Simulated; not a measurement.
# Er2Mn2Pt2O8, r2SCAN: a self-consistent calculation at fixed positions

Program: an electronic-structure code (development build), plane waves with its own PAW datasets. The cell is a known structure type with other elements put in, at an estimated volume. It was generated, and needn't be a real material.

## Input

Lengths are in Å, energies in eV and positions fractional. Keys for the starting density, mixing and convergence are left out.

```yaml
crystal:
  lattice:
    - [3.071071, 4.657649, 0.0]
    - [3.071071, -4.657649, 0.0]
    - [0.0, 0.0, -6.780332]
  atoms:
    - { symbol: Er, position: [0.6637, 0.3363, 0.75] }
    - { symbol: Er, position: [0.3363, 0.6637, 0.25] }
    - { symbol: Mn, position: [0.0, 0.0, 0.0] }
    - { symbol: Mn, position: [0.0, 0.0, 0.5] }
    - { symbol: Pt, position: [0.35663, 0.64337, 0.75] }
    - { symbol: Pt, position: [0.64337, 0.35663, 0.25] }
    - { symbol: O, position: [0.72025, 0.76075, 0.75] }
    - { symbol: O, position: [0.27975, 0.23925, 0.25] }
    - { symbol: O, position: [0.76075, 0.72025, 0.25] }
    - { symbol: O, position: [0.23925, 0.27975, 0.75] }
    - { symbol: O, position: [0.246, 0.754, 0.96772] }
    - { symbol: O, position: [0.754, 0.246, 0.46772] }
    - { symbol: O, position: [0.754, 0.246, 0.03228] }
    - { symbol: O, position: [0.246, 0.754, 0.53228] }
kpoints:
  mp_grid: { grid: [4, 4, 3], shift: [0.5, 0.5, 0.0] }
magnetization:
  spin_polarized: false
scf:
  occupations: { method: gaussian, width: 0.0229 }
  lower_state_search: standard
hamiltonian:
  pseudopotentials: { kind: paw }
  xc: r2scan
basis:
  ecutwfc: 500
```

## Result

- Free energy: -61610.5721 eV per cell, -4400.7552 eV per atom (its zero depends on the PAW datasets)
- Energy extrapolated to zero smearing: -61610.5635 eV per cell
- Valence electrons: 158
- k-points at the start of the run: 24 (the crystal's symmetry wasn't imposed)
- Spin: not polarised

Electrons near each atom are the smooth valence density's integral over a sphere (radii in Å: Er 1.40, Mn 1.40, Pt 1.40, O 0.95). The spheres may overlap, only waves up to 11 Å⁻¹ are summed, and the values aren't ionic charges.

| Atom | Electrons |
|---|---|
| Er 1 | 20.28 |
| Er 2 | 20.28 |
| Mn 3 | 13.89 |
| Mn 4 | 13.89 |
| Pt 5 | 18.24 |
| Pt 6 | 18.24 |
| O 7 | 5.72 |
| O 8 | 5.72 |
| O 9 | 5.72 |
| O 10 | 5.72 |
| O 11 | 5.81 |
| O 12 | 5.81 |
| O 13 | 5.82 |
| O 14 | 5.82 |

Long-wave Fourier components of the smooth valence density, as its integral over the cell times exp(-iG·r), in electrons:

| h k l | d, Å | Re | Im |
|---|---|---|---|
| 0 1 0 | 5.128 | -12.3 | 0.00 |
| 1 0 0 | 5.128 | -12.3 | 0.00 |
| 1 -1 0 | 4.658 | 1.17 | 0.00 |
| 0 1 1 | 4.090 | 4.11 | 0.00 |
| 0 1 -1 | 4.090 | -4.11 | 0.00 |
| 1 0 1 | 4.090 | -4.11 | 0.00 |
| 1 0 -1 | 4.090 | 4.11 | 0.00 |
| 1 -1 1 | 3.839 | -0.40 | 0.01 |
| 1 -1 -1 | 3.839 | 0.40 | 0.01 |
| 0 0 2 | 3.390 | -34.0 | -0.02 |
| 1 1 0 | 3.071 | 72.5 | 0.00 |
| 0 1 2 | 2.828 | 48.5 | 0.00 |
| 0 1 -2 | 2.828 | 48.5 | 0.00 |
| 1 0 2 | 2.828 | 48.5 | 0.00 |

This state isn't known to be the ground state.
